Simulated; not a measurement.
# NaF2, BLYP: a self-consistent calculation at fixed positions

Program: an electronic-structure code (development build), plane waves with its own PAW datasets. The cell is a crystal's, with a point defect. It was generated, and needn't be a real material.

## Input

Lengths are in Å, energies in eV and positions fractional. Keys for the starting density, mixing and convergence are left out.

```yaml
crystal:
  lattice:
    - [0.008847, 2.446512, 2.506475]
    - [2.572636, -0.065954, 2.581276]
    - [2.607896, 2.556574, -0.101214]
  atoms:
    - { symbol: Na, position: [0.001029, 0.977792, 0.060106] }
    - { symbol: F, position: [0.192972, 0.269384, 0.282608] }
    - { symbol: F, position: [0.74625, 0.724183, 0.875912] }
kpoints:
  mp_grid: { grid: [6, 6, 6], shift: [0.5, 0.0, 0.5] }
magnetization:
  spin_polarized: false
scf:
  occupations: { method: fermi_dirac }
  lower_state_search: "off"
hamiltonian:
  pseudopotentials: { kind: paw }
  xc: blyp
basis:
  ecutwfc: 420
```

## Result

- Free energy: -3110.1754 eV per cell, -1036.7251 eV per atom (its zero depends on the PAW datasets)
- Energy extrapolated to zero smearing: -3110.1049 eV per cell
- Valence electrons: 23
- k-points at the start of the run: 108
- Spin: not polarised

Electrons near each atom are the smooth valence density's integral over a sphere (radii in Å: Na 1.40, F 0.96). The spheres may overlap, only waves up to 11 Å⁻¹ are summed, and the values aren't ionic charges.

| Atom | Electrons |
|---|---|
| Na 1 | 8.83 |
| F 2 | 6.54 |
| F 3 | 6.54 |

Long-wave Fourier components of the smooth valence density, as its integral over the cell times exp(-iG·r), in electrons:

| h k l | d, Å | Re | Im |
|---|---|---|---|
| 0 0 1 | 3.064 | 9.06 | -4.00 |
| 0 1 0 | 3.009 | 5.09 | 0.91 |
| 1 1 1 | 2.906 | 3.20 | -0.65 |
| 1 0 0 | 2.892 | 8.33 | 0.29 |
| 1 1 0 | 2.590 | -3.45 | -1.24 |
| 0 1 1 | 2.586 | -2.59 | 3.02 |
| 1 0 1 | 2.530 | -2.68 | 0.35 |
| 0 1 -1 | 1.875 | 10.2 | 5.82 |
| 1 0 -1 | 1.838 | 10.1 | 6.28 |
| 1 1 2 | 1.823 | 8.11 | -6.98 |
| 1 2 1 | 1.821 | 11.5 | -2.33 |
| 1 -1 0 | 1.793 | 11.4 | 0.42 |
| 2 1 1 | 1.751 | 10.5 | -1.74 |
| 1 1 -1 | 1.595 | 2.59 | 1.12 |

This state isn't known to be the ground state.
